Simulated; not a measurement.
# F10K4Sb2, a composed functional: a self-consistent calculation at fixed positions

Program: an electronic-structure code (development build), plane waves with its own PAW datasets. The cell is a slab in vacuum. It was generated, and needn't be a real material.

## Input

Lengths are in Å, energies in eV and positions fractional. Keys for the starting density, mixing and convergence are left out.

```yaml
crystal:
  lattice:
    - [7.475004, 0.0, 0.0]
    - [-0.031215, 6.437288, 0.0]
    - [0.0, 0.0, 21.93487928]
  atoms:
    - { symbol: F, position: [0.831981, 0.030549, 0.4134211] }
    - { symbol: F, position: [0.390935, 0.525094, 0.49911483] }
    - { symbol: F, position: [0.555607, 0.981202, 0.61248932] }
    - { symbol: F, position: [0.035559, 0.475978, 0.55288923] }
    - { symbol: F, position: [0.398238, 0.975816, 0.4961308] }
    - { symbol: F, position: [0.835698, 0.477388, 0.41159357] }
    - { symbol: F, position: [0.03053, 0.031979, 0.55443259] }
    - { symbol: F, position: [0.551921, 0.540005, 0.60880684] }
    - { symbol: K, position: [0.984323, 0.759714, 0.47508037] }
    - { symbol: K, position: [0.247092, 0.251502, 0.43515714] }
    - { symbol: K, position: [0.523573, 0.749775, 0.39151467] }
    - { symbol: K, position: [0.701253, 0.258091, 0.51808682] }
    - { symbol: Sb, position: [0.43979, 0.756926, 0.5603779] }
    - { symbol: Sb, position: [0.145679, 0.260634, 0.6057913] }
    - { symbol: F, position: [0.687321, 0.759332, 0.52162284] }
    - { symbol: F, position: [0.532184, 0.251565, 0.38751068] }
kpoints:
  mp_grid: { grid: [3, 3, 1], shift: [0.0, 0.0, 0.0] }
magnetization:
  spin_polarized: false
scf:
  occupations: { method: cold, width: 0.1145 }
  lower_state_search: "off"
hamiltonian:
  pseudopotentials: { kind: paw }
  xc: { exchange: rpw86, correlation: none }
efield:
  axis: 3
  dipole_correction: true
basis:
  ecutwfc: 420
```

## Result

- Free energy: -27135.4429 eV per cell, -1695.9652 eV per atom (its zero depends on the PAW datasets)
- Energy extrapolated to zero smearing: -27135.4437 eV per cell
- Valence electrons: 136
- k-points at the start of the run: 5
- Spin: not polarised

Electrons near each atom are the smooth valence density's integral over a sphere (radii in Å: F 0.96, K 1.40, Sb 1.40). The spheres may overlap, only waves up to 11 Å⁻¹ are summed, and the values aren't ionic charges.

| Atom | Electrons |
|---|---|
| F 1 | 6.54 |
| F 2 | 6.72 |
| F 3 | 6.67 |
| F 4 | 6.67 |
| F 5 | 6.72 |
| F 6 | 6.54 |
| F 7 | 6.66 |
| F 8 | 6.71 |
| K 9 | 7.90 |
| K 10 | 7.87 |
| K 11 | 7.76 |
| K 12 | 7.79 |
| Sb 13 | 13.41 |
| Sb 14 | 12.90 |
| F 15 | 6.71 |
| F 16 | 6.55 |

Long-wave Fourier components of the smooth valence density, as the integral over the cell of the density times exp(-iG·r), in electrons:

| h k l | d, Å | Re | Im |
|---|---|---|---|
| 0 0 1 | 21.935 | -120 | 7.50 |
| 0 0 2 | 10.967 | 78.5 | -12.6 |
| 1 0 0 | 7.475 | -19.3 | -0.33 |
| 0 0 3 | 7.312 | -29.1 | 14.5 |
| 1 0 1 | 7.075 | 24.8 | 0.80 |
| 1 0 -1 | 7.075 | 6.10 | 0.34 |
| 0 1 0 | 6.437 | 0.12 | -0.29 |
| 0 1 1 | 6.177 | -0.86 | -1.97 |
| 0 1 -1 | 6.177 | 0.53 | -1.91 |
| 1 0 2 | 6.177 | -20.8 | -0.52 |
| 1 0 -2 | 6.177 | 8.33 | -1.85 |
| 0 1 2 | 5.552 | 2.78 | 7.60 |
| 0 1 -2 | 5.552 | -2.19 | 7.16 |
| 0 0 4 | 5.484 | -9.74 | -13.7 |

This state isn't known to be the ground state.
